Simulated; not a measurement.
# Tb3TaO6, PBE +U: a self-consistent calculation at fixed positions

Program: an electronic-structure code (development build), plane waves with its own PAW datasets. The cell is a known structure type with other elements put in, at an estimated volume. It was generated, and needn't be a real material.

## Input

Lengths are in Å, energies in eV and positions fractional. Keys for the starting density, mixing and convergence are left out.

```yaml
crystal:
  lattice:
    - [0.0, 4.04286622, 4.04286622]
    - [4.04286622, 0.0, 4.04286622]
    - [4.04286622, 4.04286622, 0.0]
  atoms:
    - { symbol: Tb, position: [0.5, 0.5, 0.5] }
    - { symbol: Ta, position: [0.0, 0.0, 0.0] }
    - { symbol: O, position: [0.75, 0.25, 0.25] }
    - { symbol: O, position: [0.25, 0.75, 0.25] }
    - { symbol: O, position: [0.25, 0.75, 0.75] }
    - { symbol: O, position: [0.75, 0.25, 0.75] }
    - { symbol: O, position: [0.25, 0.25, 0.75] }
    - { symbol: O, position: [0.75, 0.75, 0.25] }
    - { symbol: Tb, position: [0.25, 0.25, 0.25] }
    - { symbol: Tb, position: [0.75, 0.75, 0.75] }
  symmetry: { detect: false, time_reversal: true }
kpoints:
  mp_grid: { grid: [4, 4, 4], shift: [0.0, 0.0, 0.0] }
magnetization:
  spin_polarized: true
scf:
  occupations: { method: gaussian, width: 0.0163 }
  lower_state_search: "off"
hamiltonian:
  pseudopotentials: { kind: paw }
  xc: pbe
  hubbard: { projectors: atomic, sites: [{ species: Tb, l: f, u_eff: 6.39 }] }
basis:
  ecutwfc: 420
```

## Result

- Free energy: -43177.3178 eV per cell, -4317.7318 eV per atom (its zero depends on the PAW datasets)
- Energy extrapolated to zero smearing: -43177.3178 eV per cell
- Valence electrons: 106
- k-points at the start of the run: 36
- Spin: collinear
- Total spin moment of the cell: about 6.0 μB

Electrons near each atom are the smooth valence density's integral over a sphere (radii in Å: Tb 1.40, Ta 1.40, O 0.95). The spheres may overlap, only waves up to 11 Å⁻¹ are summed, and the values aren't ionic charges. The spin moments are the program's own, from other spheres that don't overlap.

| Atom | Electrons | Spin moment, μB |
|---|---|---|
| Tb 1 | 18.03 | 5.75 |
| Ta 2 | 11.78 | 0.01 |
| O 3 | 5.79 | 0.00 |
| O 4 | 5.79 | 0.00 |
| O 5 | 5.79 | 0.00 |
| O 6 | 5.79 | 0.00 |
| O 7 | 5.79 | 0.00 |
| O 8 | 5.79 | 0.00 |
| Tb 9 | 16.83 | -5.04 |
| Tb 10 | 16.83 | 5.04 |

Long-wave Fourier components of the smooth valence density, as its integral over the cell times exp(-iG·r), in electrons:

| h k l | d, Å | Re | Im |
|---|---|---|---|
| 0 0 1 | 4.668 | -5.72 | 0.00 |
| 0 1 0 | 4.668 | -5.72 | 0.00 |
| 1 0 0 | 4.668 | -5.72 | 0.00 |
| 1 1 1 | 4.668 | -5.72 | 0.00 |
| 0 1 1 | 4.043 | 4.82 | 0.00 |
| 1 0 1 | 4.043 | 4.82 | 0.00 |
| 1 1 0 | 4.043 | 4.82 | 0.00 |
| 0 1 -1 | 2.859 | 31.2 | 0.00 |
| 1 0 -1 | 2.859 | 31.2 | 0.00 |
| 1 1 2 | 2.859 | 31.2 | 0.00 |
| 1 2 1 | 2.859 | 31.2 | 0.00 |
| 1 -1 0 | 2.859 | 31.2 | 0.00 |
| 2 1 1 | 2.859 | 31.2 | 0.00 |
| 0 1 2 | 2.438 | -4.75 | 0.00 |

This state isn't known to be the ground state. An open f shell has many self-consistent states, and a run often ends in a higher one.
